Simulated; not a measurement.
# TiInAu2S2H4, a composed functional: a self-consistent calculation at fixed positions

Program: an electronic-structure code (development build), plane waves with its own PAW datasets. The cell is a stack of two films. It was generated, and needn't be a real material.

## Input

Lengths are in Å, energies in eV and positions fractional. Keys for the starting density, mixing and convergence are left out.

```yaml
crystal:
  lattice:
    - [4.114647, -0.083232, -0.055159]
    - [1.985242, 3.715656, 0.02771]
    - [-0.141094, 0.163306, 11.358615]
  atoms:
    - { symbol: Ti, position: [0.451324, 0.019451, 0.043188] }
    - { symbol: In, position: [0.131262, 0.680073, 0.23626] }
    - { symbol: Au, position: [0.453062, 0.029284, 0.332669] }
    - { symbol: Au, position: [0.799558, 0.366533, 0.145831] }
    - { symbol: S, position: [0.58355, 0.851296, 0.563061] }
    - { symbol: S, position: [0.918655, 0.197557, 0.833068] }
    - { symbol: H, position: [0.91559, 0.186712, 0.630897] }
    - { symbol: H, position: [0.251832, 0.513625, 0.899201] }
    - { symbol: H, position: [0.252851, 0.528046, 0.500379] }
    - { symbol: H, position: [0.570248, 0.850427, 0.762068] }
kpoints:
  mp_grid: { grid: [5, 5, 2], shift: [0.0, 0.5, 0.0] }
magnetization:
  spin_polarized: false
scf:
  occupations: { method: fermi_dirac }
  lower_state_search: "off"
hamiltonian:
  pseudopotentials: { kind: paw }
  xc: { exchange: { slater: 0.32, rpbe: 0.68 }, correlation: lda }
basis:
  ecutwfc: 420
```

## Result

- Free energy: -36228.6489 eV per cell, -3622.8649 eV per atom (its zero depends on the PAW datasets)
- Energy extrapolated to zero smearing: -36228.5542 eV per cell
- Valence electrons: 79
- k-points at the start of the run: 26
- Spin: not polarised

Electrons near each atom are the smooth valence density's integral over a sphere (radii in Å: Ti 1.40, In 1.40, Au 1.40, S 1.32, H 0.66). The spheres may overlap, only waves up to 11 Å⁻¹ are summed, and the values aren't ionic charges.

| Atom | Electrons |
|---|---|
| Ti 1 | 10.55 |
| In 2 | 11.79 |
| Au 3 | 17.86 |
| Au 4 | 18.13 |
| S 5 | 4.89 |
| S 6 | 4.88 |
| H 7 | 0.42 |
| H 8 | 0.48 |
| H 9 | 0.43 |
| H 10 | 0.43 |

Long-wave Fourier components of the smooth valence density, as its integral over the cell times exp(-iG·r), in electrons:

| h k l | d, Å | Re | Im |
|---|---|---|---|
| 0 0 1 | 11.352 | 11.0 | -36.4 |
| 0 0 2 | 5.676 | -13.5 | -8.03 |
| 0 0 3 | 3.784 | -1.01 | 1.08 |
| 0 1 0 | 3.754 | 11.2 | -6.20 |
| 1 0 0 | 3.667 | -10.7 | 2.57 |
| 0 1 1 | 3.595 | -6.83 | -9.89 |
| 1 1 0 | 3.549 | -11.6 | -9.31 |
| 0 1 -1 | 3.534 | -4.86 | -7.66 |
| 1 0 -1 | 3.526 | 7.74 | 0.58 |
| 1 0 1 | 3.453 | 3.02 | 11.0 |
| 1 1 -1 | 3.395 | 6.84 | -12.3 |
| 1 1 1 | 3.379 | 5.98 | -0.77 |
| 0 1 2 | 3.173 | 2.21 | 11.9 |
| 1 0 -2 | 3.132 | -21.4 | 9.39 |

This state isn't known to be the ground state.
